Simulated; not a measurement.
# Ga2Pt, PBE with spin-orbit coupling: a self-consistent calculation at fixed positions

Program: an electronic-structure code (development build), plane waves with its own PAW datasets. The cell is a known structure type with other elements put in, at an estimated volume. It was generated, and needn't be a real material.

## Input

Lengths are in Å, energies in eV and positions fractional. Keys for the starting density, mixing and convergence are left out.

```yaml
crystal:
  lattice:
    - [3.695643, 0.0, 0.0]
    - [-1.847822, 3.200521, 0.0]
    - [0.0, 0.0, 4.142887]
  atoms:
    - { symbol: Ga, position: [0.3333, 0.6667, 0.5] }
    - { symbol: Ga, position: [0.6666, 0.3333, 0.5] }
    - { symbol: Pt, position: [0.0, 0.0, 0.0] }
kpoints:
  mp_grid: { grid: [6, 6, 4], shift: [0.0, 0.0, 0.0] }
magnetization:
  noncollinear: true
  spin_orbit: true
scf:
  occupations: { method: fermi_dirac }
hamiltonian:
  pseudopotentials: { kind: paw_fr }
  xc: pbe
basis:
  ecutwfc: 420
```

## Result

- Free energy: -20121.3627 eV per cell, -6707.1209 eV per atom (its zero depends on the PAW datasets)
- Energy extrapolated to zero smearing: -20121.3305 eV per cell
- Valence electrons: 44
- k-points at the start of the run: 39
- Spin: spinor wavefunctions, with every site's spin moment under 0.01 μB

Electrons near each atom are the smooth valence density's integral over a sphere (radii in Å: Ga 1.40, Pt 1.40). The spheres may overlap, only waves up to 11 Å⁻¹ are summed, and the values aren't ionic charges.

| Atom | Electrons |
|---|---|
| Ga 1 | 12.81 |
| Ga 2 | 12.81 |
| Pt 3 | 16.77 |

Long-wave Fourier components of the smooth valence density, as its integral over the cell times exp(-iG·r), in electrons:

| h k l | d, Å | Re | Im |
|---|---|---|---|
| 0 0 1 | 4.143 | -7.34 | 0.00 |
| 0 1 0 | 3.200 | 2.11 | 0.00 |
| 1 0 0 | 3.200 | 2.10 | 0.00 |
| 1 -1 0 | 3.200 | 2.10 | 0.00 |
| 0 1 1 | 2.533 | 17.2 | 0.00 |
| 0 1 -1 | 2.533 | 17.2 | 0.00 |
| 1 0 1 | 2.533 | 17.2 | 0.00 |
| 1 0 -1 | 2.533 | 17.2 | 0.00 |
| 1 -1 1 | 2.533 | 17.2 | 0.00 |
| 1 -1 -1 | 2.533 | 17.2 | 0.00 |
| 0 0 2 | 2.071 | 21.1 | 0.00 |
| 1 1 0 | 1.848 | 18.4 | 0.00 |
| 1 -2 0 | 1.848 | 18.4 | 0.00 |
| 2 -1 0 | 1.848 | 18.4 | 0.01 |

This state isn't known to be the ground state.
